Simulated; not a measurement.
# Se2Na4, a composed functional: a self-consistent calculation at fixed positions

Program: an electronic-structure code (development build), plane waves with its own PAW datasets. The cell is strained, with displaced atoms. It was generated, and needn't be a real material.

## Input

Lengths are in Å, energies in eV and positions fractional. Keys for the starting density, mixing and convergence are left out.

```yaml
crystal:
  lattice:
    - [-3.548876, 0.035609, 3.432429]
    - [3.476247, 0.003863, 3.3598]
    - [-0.031746, 6.920106, 0.039472]
  atoms:
    - { symbol: Se, position: [0.96454, 0.933138, 0.96206] }
    - { symbol: Se, position: [0.530191, 0.479296, 0.45814] }
    - { symbol: Na, position: [0.911781, 0.470687, 0.190793] }
    - { symbol: Na, position: [0.474186, 0.914404, 0.727187] }
    - { symbol: Na, position: [0.060604, 0.569839, 0.793431] }
    - { symbol: Na, position: [0.502733, 0.974705, 0.268327] }
kpoints:
  mp_grid: { grid: [4, 4, 3], shift: [0.0, 0.5, 0.0] }
magnetization:
  spin_polarized: false
scf:
  occupations: { method: fermi_dirac }
  lower_state_search: "off"
hamiltonian:
  pseudopotentials: { kind: paw }
  xc: { exchange: { slater: 0.37, pbe: 0.63 }, correlation: lyp }
basis:
  ecutwfc: 420
```

## Result

- Free energy: -16753.9550 eV per cell, -2792.3258 eV per atom (its zero depends on the PAW datasets)
- Energy extrapolated to zero smearing: -16753.9549 eV per cell
- Valence electrons: 68
- k-points at the start of the run: 24
- Spin: not polarised

Electrons near each atom are the smooth valence density's integral over a sphere (radii in Å: Se 1.40, Na 1.40). The spheres may overlap, only waves up to 11 Å⁻¹ are summed, and the values aren't ionic charges.

| Atom | Electrons |
|---|---|
| Se 1 | 15.12 |
| Se 2 | 15.01 |
| Na 3 | 8.38 |
| Na 4 | 8.29 |
| Na 5 | 8.62 |
| Na 6 | 8.32 |

Long-wave Fourier components of the smooth valence density, as its integral over the cell times exp(-iG·r), in electrons:

| h k l | d, Å | Re | Im |
|---|---|---|---|
| 0 0 1 | 6.920 | 3.12 | -0.16 |
| 1 0 0 | 4.934 | -1.68 | 5.82 |
| 0 1 0 | 4.832 | -1.40 | 10.9 |
| 1 0 1 | 4.045 | 38.0 | 8.41 |
| 1 0 -1 | 3.990 | 22.9 | -5.89 |
| 0 1 1 | 3.965 | 9.12 | 11.9 |
| 0 1 -1 | 3.958 | 26.0 | 0.92 |
| 1 -1 0 | 3.512 | -3.79 | -5.31 |
| 0 0 2 | 3.460 | -3.73 | 9.99 |
| 1 1 0 | 3.395 | -0.87 | 1.31 |
| 1 -1 1 | 3.143 | -5.61 | -0.67 |
| 1 -1 -1 | 3.120 | 1.53 | 0.09 |
| 1 1 1 | 3.062 | -10.9 | 8.49 |
| 1 1 -1 | 3.035 | 3.73 | 6.51 |

This state isn't known to be the ground state.
